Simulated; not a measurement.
# Zn2Fe4O8, a composed functional: a self-consistent calculation at fixed positions

Program: an electronic-structure code (development build), plane waves with its own PAW datasets. The cell is a known structure type with other elements put in, at an estimated volume. It was generated, and needn't be a real material.

## Input

Lengths are in Å, energies in eV and positions fractional. Keys for the starting density, mixing and convergence are left out.

```yaml
crystal:
  lattice:
    - [0.0, 4.20287135, 4.20287135]
    - [4.20287135, 0.0, 4.20287135]
    - [4.20287135, 4.20287135, 0.0]
  atoms:
    - { symbol: Zn, position: [0.125, 0.125, 0.125] }
    - { symbol: Zn, position: [0.875, 0.875, 0.875] }
    - { symbol: Fe, position: [0.5, 0.5, 0.5] }
    - { symbol: Fe, position: [0.0, 0.5, 0.5] }
    - { symbol: Fe, position: [0.5, 0.5, 0.0] }
    - { symbol: Fe, position: [0.5, 0.0, 0.5] }
    - { symbol: O, position: [0.2676, 0.2676, 0.2676] }
    - { symbol: O, position: [0.3028, 0.7324, 0.7324] }
    - { symbol: O, position: [0.2676, 0.2676, 0.6972] }
    - { symbol: O, position: [0.7324, 0.3028, 0.7324] }
    - { symbol: O, position: [0.6972, 0.2676, 0.2676] }
    - { symbol: O, position: [0.7324, 0.7324, 0.7324] }
    - { symbol: O, position: [0.2676, 0.6972, 0.2676] }
    - { symbol: O, position: [0.7324, 0.7324, 0.3028] }
kpoints:
  mp_grid: { grid: [4, 4, 4], shift: [0.0, 0.0, 0.0] }
magnetization:
  spin_polarized: false
scf:
  occupations: { method: fermi_dirac, width: 0.0289 }
  lower_state_search: "off"
hamiltonian:
  pseudopotentials: { kind: paw }
  xc: { exchange: { slater: 0.83, pbe: 0.17 }, correlation: pbe }
basis:
  ecutwfc: 420
```

## Result

- Free energy: -28493.2670 eV per cell, -2035.2334 eV per atom (its zero depends on the PAW datasets)
- Energy extrapolated to zero smearing: -28493.2278 eV per cell
- Valence electrons: 136
- k-points at the start of the run: 8
- Spin: not polarised

Electrons near each atom are the smooth valence density's integral over a sphere (radii in Å: Zn 1.40, Fe 1.40, O 0.95). The spheres may overlap, only waves up to 11 Å⁻¹ are summed, and the values aren't ionic charges.

| Atom | Electrons |
|---|---|
| Zn 1 | 11.33 |
| Zn 2 | 11.33 |
| Fe 3 | 16.54 |
| Fe 4 | 16.54 |
| Fe 5 | 16.54 |
| Fe 6 | 16.54 |
| O 7 | 5.60 |
| O 8 | 5.60 |
| O 9 | 5.60 |
| O 10 | 5.60 |
| O 11 | 5.60 |
| O 12 | 5.60 |
| O 13 | 5.60 |
| O 14 | 5.60 |

Long-wave Fourier components of the smooth valence density, as its integral over the cell times exp(-iG·r), in electrons:

| h k l | d, Å | Re | Im |
|---|---|---|---|
| 0 0 1 | 4.853 | -20.2 | 0.00 |
| 0 1 0 | 4.853 | -20.2 | 0.00 |
| 1 0 0 | 4.853 | -20.2 | 0.00 |
| 1 1 1 | 4.853 | 20.2 | 0.00 |
| 0 1 -1 | 2.972 | 18.3 | 0.00 |
| 1 0 -1 | 2.972 | 18.3 | 0.00 |
| 1 1 2 | 2.972 | -18.3 | 0.00 |
| 1 2 1 | 2.972 | -18.3 | 0.00 |
| 1 -1 0 | 2.972 | 18.3 | 0.00 |
| 2 1 1 | 2.972 | -18.3 | 0.00 |
| 0 1 2 | 2.534 | -29.3 | 0.00 |
| 0 2 1 | 2.534 | -29.3 | 0.00 |
| 1 0 2 | 2.534 | -29.3 | 0.00 |
| 1 1 -1 | 2.534 | 29.3 | 0.00 |

This state isn't known to be the ground state.
